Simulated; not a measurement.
# Ge4Ni4Y4, PBEsol with spin-orbit coupling: a self-consistent calculation at fixed positions

Program: an electronic-structure code (development build), plane waves with its own PAW datasets. The cell is a known structure type with other elements put in, at an estimated volume. It was generated, and needn't be a real material.

## Input

Lengths are in Å, energies in eV and positions fractional. Keys for the starting density, mixing and convergence are left out.

```yaml
crystal:
  lattice:
    - [6.818521, 0.0, 0.0]
    - [0.0, 4.247462, 0.0]
    - [0.0, 0.0, 7.342875]
  atoms:
    - { symbol: Ge, position: [0.3068, 0.25, 0.4128] }
    - { symbol: Ge, position: [0.1932, 0.75, 0.9128] }
    - { symbol: Ge, position: [0.8068, 0.25, 0.0872] }
    - { symbol: Ge, position: [0.6932, 0.75, 0.5872] }
    - { symbol: Ni, position: [0.1985, 0.25, 0.0843] }
    - { symbol: Ni, position: [0.3015, 0.75, 0.5843] }
    - { symbol: Ni, position: [0.6985, 0.25, 0.4157] }
    - { symbol: Ni, position: [0.8015, 0.75, 0.9157] }
    - { symbol: "Y", position: [0.9894, 0.25, 0.7039] }
    - { symbol: "Y", position: [0.5106, 0.75, 0.2039] }
    - { symbol: "Y", position: [0.4894, 0.25, 0.7961] }
    - { symbol: "Y", position: [0.0106, 0.75, 0.2961] }
kpoints:
  mp_grid: { grid: [3, 4, 3], shift: [0.5, 0.0, 0.5] }
magnetization:
  noncollinear: true
  spin_orbit: true
scf:
  occupations: { method: fermi_dirac }
hamiltonian:
  pseudopotentials: { kind: paw_fr }
  xc: pbesol
basis:
  ecutwfc: 420
```

## Result

- Free energy: -55428.8942 eV per cell, -4619.0745 eV per atom (its zero depends on the PAW datasets)
- Energy extrapolated to zero smearing: -55428.7894 eV per cell
- Valence electrons: 172
- k-points at the start of the run: 12
- Spin: spinor wavefunctions, with every site's spin moment under 0.01 μB

Electrons near each atom are the smooth valence density's integral over a sphere (radii in Å: Ge 1.40, Ni 1.38, Y 1.40). The spheres may overlap, only waves up to 11 Å⁻¹ are summed, and the values aren't ionic charges.

| Atom | Electrons |
|---|---|
| Ge 1 | 13.22 |
| Ge 2 | 13.22 |
| Ge 3 | 13.22 |
| Ge 4 | 13.22 |
| Ni 5 | 17.80 |
| Ni 6 | 17.80 |
| Ni 7 | 17.80 |
| Ni 8 | 17.80 |
| Y 9 | 8.93 |
| Y 10 | 8.93 |
| Y 11 | 8.93 |
| Y 12 | 8.93 |

Long-wave Fourier components of the smooth valence density, as its integral over the cell times exp(-iG·r), in electrons:

| h k l | d, Å | Re | Im |
|---|---|---|---|
| 1 0 1 | 4.997 | 22.9 | 0.00 |
| 1 0 -1 | 4.997 | 22.9 | 0.00 |
| 0 1 1 | 3.677 | -27.7 | 0.00 |
| 0 1 -1 | 3.677 | 27.7 | 0.00 |
| 0 0 2 | 3.671 | 27.1 | 0.00 |
| 2 0 0 | 3.409 | -53.7 | 0.00 |
| 1 1 1 | 3.236 | -14.3 | 0.00 |
| 1 1 -1 | 3.236 | -14.3 | 0.00 |
| 1 -1 1 | 3.236 | 14.3 | 0.00 |
| 1 -1 -1 | 3.236 | 14.3 | 0.00 |
| 1 0 2 | 3.233 | -12.2 | 0.00 |
| 1 0 -2 | 3.233 | 12.2 | 0.00 |
| 2 0 1 | 3.092 | -6.13 | 0.00 |
| 2 0 -1 | 3.092 | 6.13 | 0.00 |

This state isn't known to be the ground state.
